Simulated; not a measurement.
# O4K2Sc2, a composed functional: a self-consistent calculation at fixed positions

Program: an electronic-structure code (development build), plane waves with its own PAW datasets. The cell is a known structure type with other elements put in, then strained and with its atoms displaced. It was generated, and needn't be a real material.

## Input

Lengths are in Å, energies in eV and positions fractional. Keys for the starting density, mixing and convergence are left out.

```yaml
crystal:
  lattice:
    - [5.415895, -0.022972, 0.023527]
    - [-0.013735, 3.253784, 0.018662]
    - [0.031123, 0.04129, 7.008106]
  atoms:
    - { symbol: O, position: [0.247199, 0.757863, 0.879836] }
    - { symbol: O, position: [0.753706, 0.25055, 0.112073] }
    - { symbol: K, position: [0.235916, 0.258242, 0.114293] }
    - { symbol: K, position: [0.757457, 0.751836, 0.896449] }
    - { symbol: Sc, position: [0.272951, 0.228182, 0.613704] }
    - { symbol: Sc, position: [0.738659, 0.763565, 0.381877] }
    - { symbol: O, position: [0.221267, 0.742076, 0.373807] }
    - { symbol: O, position: [0.765164, 0.257561, 0.632146] }
kpoints:
  mp_grid: { grid: [4, 6, 3], shift: [0.5, 0.0, 0.5] }
magnetization:
  spin_polarized: false
scf:
  occupations: { method: fermi_dirac, width: 0.0362 }
  lower_state_search: "off"
hamiltonian:
  pseudopotentials: { kind: paw }
  xc:
    exchange: { pbe: { weight: 1.0, kappa: 1.235, mu: 0.2345 } }
    correlation: lda
basis:
  ecutwfc: 420
```

## Result

- Free energy: -9778.0729 eV per cell, -1222.2591 eV per atom (its zero depends on the PAW datasets)
- Energy extrapolated to zero smearing: -9778.0729 eV per cell
- Valence electrons: 64
- k-points at the start of the run: 36
- Spin: not polarised

Electrons near each atom are the smooth valence density's integral over a sphere (radii in Å: O 0.95, K 1.40, Sc 1.40). The spheres may overlap, only waves up to 11 Å⁻¹ are summed, and the values aren't ionic charges.

| Atom | Electrons |
|---|---|
| O 1 | 5.59 |
| O 2 | 5.60 |
| K 3 | 8.13 |
| K 4 | 8.18 |
| Sc 5 | 9.26 |
| Sc 6 | 9.24 |
| O 7 | 5.60 |
| O 8 | 5.57 |

Long-wave Fourier components of the smooth valence density, as the integral over the cell of the density times exp(-iG·r), in electrons:

| h k l | d, Å | Re | Im |
|---|---|---|---|
| 0 0 1 | 7.008 | -1.13 | -0.21 |
| 1 0 0 | 5.416 | 0.92 | 0.15 |
| 1 0 1 | 4.304 | 2.73 | -0.22 |
| 1 0 -1 | 4.267 | -0.60 | 1.57 |
| 0 0 2 | 3.504 | 4.42 | -0.04 |
| 0 1 0 | 3.253 | 1.02 | 0.05 |
| 0 1 1 | 2.964 | 1.38 | 0.61 |
| 1 0 2 | 2.954 | -4.15 | 1.06 |
| 0 1 -1 | 2.938 | -2.79 | -0.55 |
| 1 0 -2 | 2.930 | 3.97 | -0.15 |
| 1 -1 0 | 2.800 | 3.69 | -0.81 |
| 1 1 0 | 2.779 | -4.11 | 0.36 |
| 2 0 0 | 2.708 | -37.3 | -0.22 |
| 1 -1 -1 | 2.605 | -3.50 | 1.66 |

This state isn't known to be the ground state.
